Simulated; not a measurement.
# N8Ge6, a composed functional: a self-consistent calculation at fixed positions

Program: an electronic-structure code (development build), plane waves with its own PAW datasets. The cell matches entry 1532511 of the Crystallography Open Database, at 1.018 times its volume per atom.

## Input

Lengths are in Å, energies in eV and positions fractional. Keys for the starting density, mixing and convergence are left out.

```yaml
crystal:
  lattice:
    - [-3.453528, 3.453528, 3.453528]
    - [3.453528, -3.453528, 3.453528]
    - [3.453528, 3.453528, -3.453528]
  atoms:
    - { symbol: "N", position: [0.5552, 0.5552, 0.5552] }
    - { symbol: "N", position: [0.4448, 0.5, 0.0] }
    - { symbol: "N", position: [0.5, 0.0, 0.9448] }
    - { symbol: "N", position: [0.0, 0.4448, 0.5] }
    - { symbol: "N", position: [0.9448, 0.5, 0.0] }
    - { symbol: "N", position: [0.0552, 0.0552, 0.0552] }
    - { symbol: "N", position: [0.0, 0.9448, 0.5] }
    - { symbol: "N", position: [0.5, 0.0, 0.4448] }
    - { symbol: Ge, position: [0.25, 0.125, 0.875] }
    - { symbol: Ge, position: [0.875, 0.25, 0.125] }
    - { symbol: Ge, position: [0.75, 0.375, 0.625] }
    - { symbol: Ge, position: [0.625, 0.75, 0.375] }
    - { symbol: Ge, position: [0.125, 0.875, 0.25] }
    - { symbol: Ge, position: [0.375, 0.625, 0.75] }
kpoints:
  mp_grid: { grid: [4, 4, 4], shift: [0.0, 0.0, 0.0] }
magnetization:
  spin_polarized: false
scf:
  occupations: { method: fermi_dirac, width: 0.0222 }
  lower_state_search: "off"
hamiltonian:
  pseudopotentials: { kind: paw }
  xc: { exchange: slater, correlation: lda }
basis:
  ecutwfc: 420
```

## Result

- Free energy: -28286.6490 eV per cell, -2020.4749 eV per atom (its zero depends on the PAW datasets)
- Energy extrapolated to zero smearing: -28286.6490 eV per cell
- Valence electrons: 124
- k-points at the start of the run: 8
- Spin: not polarised

Electrons near each atom are the smooth valence density's integral over a sphere (radii in Å: N 1.02, Ge 1.40). The spheres may overlap, only waves up to 11 Å⁻¹ are summed, and the values aren't ionic charges.

| Atom | Electrons |
|---|---|
| N 1 | 5.04 |
| N 2 | 5.04 |
| N 3 | 5.04 |
| N 4 | 5.04 |
| N 5 | 5.04 |
| N 6 | 5.04 |
| N 7 | 5.04 |
| N 8 | 5.04 |
| Ge 9 | 14.05 |
| Ge 10 | 14.05 |
| Ge 11 | 14.05 |
| Ge 12 | 14.05 |
| Ge 13 | 14.05 |
| Ge 14 | 14.05 |

Long-wave Fourier components of the smooth valence density, as its integral over the cell times exp(-iG·r), in electrons:

| h k l | d, Å | Re | Im |
|---|---|---|---|
| 0 1 1 | 2.820 | 16.7 | -30.3 |
| 0 1 -2 | 2.820 | 16.7 | -30.3 |
| 0 2 -1 | 2.820 | -16.7 | -30.3 |
| 1 0 1 | 2.820 | 16.7 | -30.3 |
| 1 0 -2 | 2.820 | -16.7 | 30.3 |
| 1 1 0 | 2.820 | 16.7 | -30.3 |
| 1 1 -2 | 2.820 | -16.7 | 30.3 |
| 1 -2 0 | 2.820 | 16.7 | -30.3 |
| 1 -2 1 | 2.820 | -16.7 | 30.3 |
| 2 0 -1 | 2.820 | 16.7 | 30.3 |
| 2 -1 0 | 2.820 | -16.7 | -30.3 |
| 2 -1 -1 | 2.820 | -16.7 | -30.3 |
| 0 0 2 | 2.442 | 3.19 | 0.00 |
| 0 2 0 | 2.442 | 3.19 | 0.00 |

This state isn't known to be the ground state.
